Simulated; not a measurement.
# N4Be4Ca2, PBE: a self-consistent calculation at fixed positions

Program: an electronic-structure code (development build), plane waves with its own PAW datasets. The cell is strained, with displaced atoms. It was generated, and needn't be a real material.

## Input

Lengths are in Å, energies in eV and positions fractional. Keys for the starting density, mixing and convergence are left out.

```yaml
crystal:
  lattice:
    - [-2.769762, 2.765547, 3.336139]
    - [2.759803, -2.83383, 3.383288]
    - [2.755733, 2.819801, -3.391339]
  atoms:
    - { symbol: "N", position: [0.305362, 0.824889, 0.142841] }
    - { symbol: "N", position: [0.836125, 0.65114, 0.510733] }
    - { symbol: "N", position: [0.686561, 0.165096, 0.854062] }
    - { symbol: "N", position: [0.175009, 0.304919, 0.486889] }
    - { symbol: Be, position: [0.895397, 0.385658, 0.27114] }
    - { symbol: Be, position: [0.366456, 0.1284, 0.485746] }
    - { symbol: Be, position: [0.114332, 0.641284, 0.724595] }
    - { symbol: Be, position: [0.615133, 0.884889, 0.515583] }
    - { symbol: Ca, position: [0.227974, 0.237362, 0.967531] }
    - { symbol: Ca, position: [0.73513, 0.741263, 0.969935] }
kpoints:
  mp_grid: { grid: [4, 4, 5], shift: [0.0, 0.0, 0.0] }
magnetization:
  spin_polarized: false
scf:
  occupations: { method: fermi_dirac }
  lower_state_search: "off"
hamiltonian:
  pseudopotentials: { kind: paw }
  xc: pbe
basis:
  ecutwfc: 420
```

## Result

- Free energy: -5550.0366 eV per cell, -555.0037 eV per atom (its zero depends on the PAW datasets)
- Energy extrapolated to zero smearing: -5550.0366 eV per cell
- Valence electrons: 48
- k-points at the start of the run: 42
- Spin: not polarised

Electrons near each atom are the smooth valence density's integral over a sphere (radii in Å: N 1.02, Be 1.31, Ca 1.40). The spheres may overlap, only waves up to 11 Å⁻¹ are summed, and the values aren't ionic charges.

| Atom | Electrons |
|---|---|
| N 1 | 5.02 |
| N 2 | 5.17 |
| N 3 | 5.07 |
| N 4 | 5.12 |
| Be 5 | 4.11 |
| Be 6 | 4.18 |
| Be 7 | 4.36 |
| Be 8 | 3.55 |
| Ca 9 | 8.59 |
| Ca 10 | 8.61 |

Long-wave Fourier components of the smooth valence density, as the integral over the cell of the density times exp(-iG·r), in electrons:

| h k l | d, Å | Re | Im |
|---|---|---|---|
| 0 1 -1 | 4.338 | 1.58 | 0.46 |
| 1 0 -1 | 4.269 | 1.08 | 0.37 |
| 0 1 0 | 4.257 | 0.41 | -0.37 |
| 1 0 0 | 4.253 | 1.54 | -0.34 |
| 1 -1 0 | 3.934 | 8.02 | -0.22 |
| 0 0 1 | 3.914 | 8.12 | 2.68 |
| 1 1 -1 | 3.359 | 6.13 | 1.13 |
| 1 -1 1 | 2.792 | 2.51 | 3.17 |
| 1 -1 -1 | 2.758 | 3.21 | -0.67 |
| 0 2 -1 | 2.570 | -13.6 | 1.25 |
| 1 1 -2 | 2.570 | -13.0 | 1.62 |
| 2 0 -1 | 2.540 | -12.8 | -0.88 |
| 1 1 0 | 2.529 | -12.5 | -2.11 |
| 1 -2 1 | 2.353 | 5.86 | -1.94 |

This state isn't known to be the ground state.
